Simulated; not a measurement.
# Ti8O16, r2SCAN +U: a self-consistent calculation at fixed positions

Program: an electronic-structure code (development build), plane waves with its own PAW datasets. The cell is a crystal's, with a point defect. It was generated, and needn't be a real material.

## Input

Lengths are in Å, energies in eV and positions fractional. Keys for the starting density, mixing and convergence are left out.

```yaml
crystal:
  lattice:
    - [4.63458726, 4.63458726, 0.0]
    - [-4.63458726, 4.63458726, 0.0]
    - [0.0, 0.0, 5.97861756]
  atoms:
    - { symbol: Ti, position: [0.0, 0.0, 0.0], spin: 1.0 }
    - { symbol: Ti, position: [0.0, 0.0, 0.5] }
    - { symbol: Ti, position: [0.5, 0.5, 0.0] }
    - { symbol: Ti, position: [0.5, 0.5, 0.5] }
    - { symbol: Ti, position: [0.5, 0.0, 0.25] }
    - { symbol: Ti, position: [0.5, 0.0, 0.75] }
    - { symbol: Ti, position: [0.0, 0.5, 0.25] }
    - { symbol: Ti, position: [0.0, 0.5, 0.75] }
    - { symbol: O, position: [0.315182466, 0.0, 0.0] }
    - { symbol: O, position: [0.304, 0.0, 0.5] }
    - { symbol: O, position: [0.804, 0.5, 0.0] }
    - { symbol: O, position: [0.804, 0.5, 0.5] }
    - { symbol: O, position: [0.684817534, 0.0, 0.0] }
    - { symbol: O, position: [0.696, 0.0, 0.5] }
    - { symbol: O, position: [0.196, 0.5, 0.0] }
    - { symbol: O, position: [0.196, 0.5, 0.5] }
    - { symbol: O, position: [0.5, 0.696, 0.25] }
    - { symbol: O, position: [0.5, 0.696, 0.75] }
    - { symbol: O, position: [0.0, 0.203288925, 0.259297099] }
    - { symbol: O, position: [0.0, 0.203288925, 0.740702901] }
    - { symbol: O, position: [0.5, 0.304, 0.25] }
    - { symbol: O, position: [0.5, 0.304, 0.75] }
    - { symbol: O, position: [0.0, 0.796711075, 0.259297099] }
    - { symbol: O, position: [0.0, 0.796711075, 0.740702901] }
kpoints:
  mp_grid: { grid: [3, 3, 3], shift: [0.0, 0.0, 0.5] }
magnetization:
  spin_polarized: true
scf:
  occupations: { method: fermi_dirac, width: 0.0901 }
hamiltonian:
  pseudopotentials: { kind: paw }
  xc: r2scan
  hubbard:
    projectors: all-electron-ortho-atomic
    sites: [{ species: Ti, l: d, u_eff: 3.63 }]
basis:
  ecutwfc: 500
total_charge: -1
```

## Result

- Free energy: -29136.0780 eV per cell, -1214.0033 eV per atom (its zero depends on the PAW datasets)
- Energy extrapolated to zero smearing: -29136.0774 eV per cell
- Valence electrons: 193
- k-points at the start of the run: 8
- Spin: collinear
- Total spin moment of the cell: about 1.0 μB

Electrons near each atom are the smooth valence density's integral over a sphere (radii in Å: Ti 1.40, O 0.95). The spheres may overlap, only waves up to 11 Å⁻¹ are summed, and the values aren't ionic charges. The spin moments are the program's own, from other spheres that don't overlap.

| Atom | Electrons | Spin moment, μB |
|---|---|---|
| Ti 1 | 11.34 | 0.71 |
| Ti 2 | 11.74 | 0.01 |
| Ti 3 | 11.67 | 0.00 |
| Ti 4 | 11.68 | 0.00 |
| Ti 5 | 11.82 | 0.00 |
| Ti 6 | 11.82 | 0.00 |
| Ti 7 | 11.81 | 0.01 |
| Ti 8 | 11.81 | 0.01 |
| O 9 | 5.85 | -0.01 |
| O 10 | 5.83 | 0.00 |
| O 11 | 5.83 | 0.00 |
| O 12 | 5.83 | 0.00 |
| O 13 | 5.85 | -0.01 |
| O 14 | 5.83 | 0.00 |
| O 15 | 5.83 | 0.00 |
| O 16 | 5.83 | 0.00 |
| O 17 | 5.83 | 0.00 |
| O 18 | 5.83 | 0.00 |
| O 19 | 5.83 | 0.00 |
| O 20 | 5.83 | 0.00 |
| O 21 | 5.83 | 0.00 |
| O 22 | 5.83 | 0.00 |
| O 23 | 5.83 | 0.00 |
| O 24 | 5.83 | 0.00 |

Long-wave Fourier components of the smooth valence density, as its integral over the cell times exp(-iG·r), in electrons:

| h k l | d, Å | Re | Im |
|---|---|---|---|
| 0 1 0 | 6.554 | -0.90 | 0.00 |
| 1 0 0 | 6.554 | -0.53 | 0.00 |
| 0 0 1 | 5.979 | -1.27 | 0.00 |
| 1 1 0 | 4.635 | -1.55 | 0.00 |
| 1 -1 0 | 4.635 | -1.55 | 0.00 |
| 0 1 1 | 4.417 | -0.25 | 0.00 |
| 0 1 -1 | 4.417 | -0.25 | 0.00 |
| 1 0 1 | 4.417 | -1.86 | 0.00 |
| 1 0 -1 | 4.417 | -1.86 | 0.00 |
| 1 1 1 | 3.663 | -0.89 | 0.00 |
| 1 1 -1 | 3.663 | -0.89 | 0.00 |
| 1 -1 1 | 3.663 | -0.89 | 0.00 |
| 1 -1 -1 | 3.663 | -0.89 | 0.00 |
| 0 2 0 | 3.277 | 67.2 | 0.00 |

This state isn't known to be the ground state.
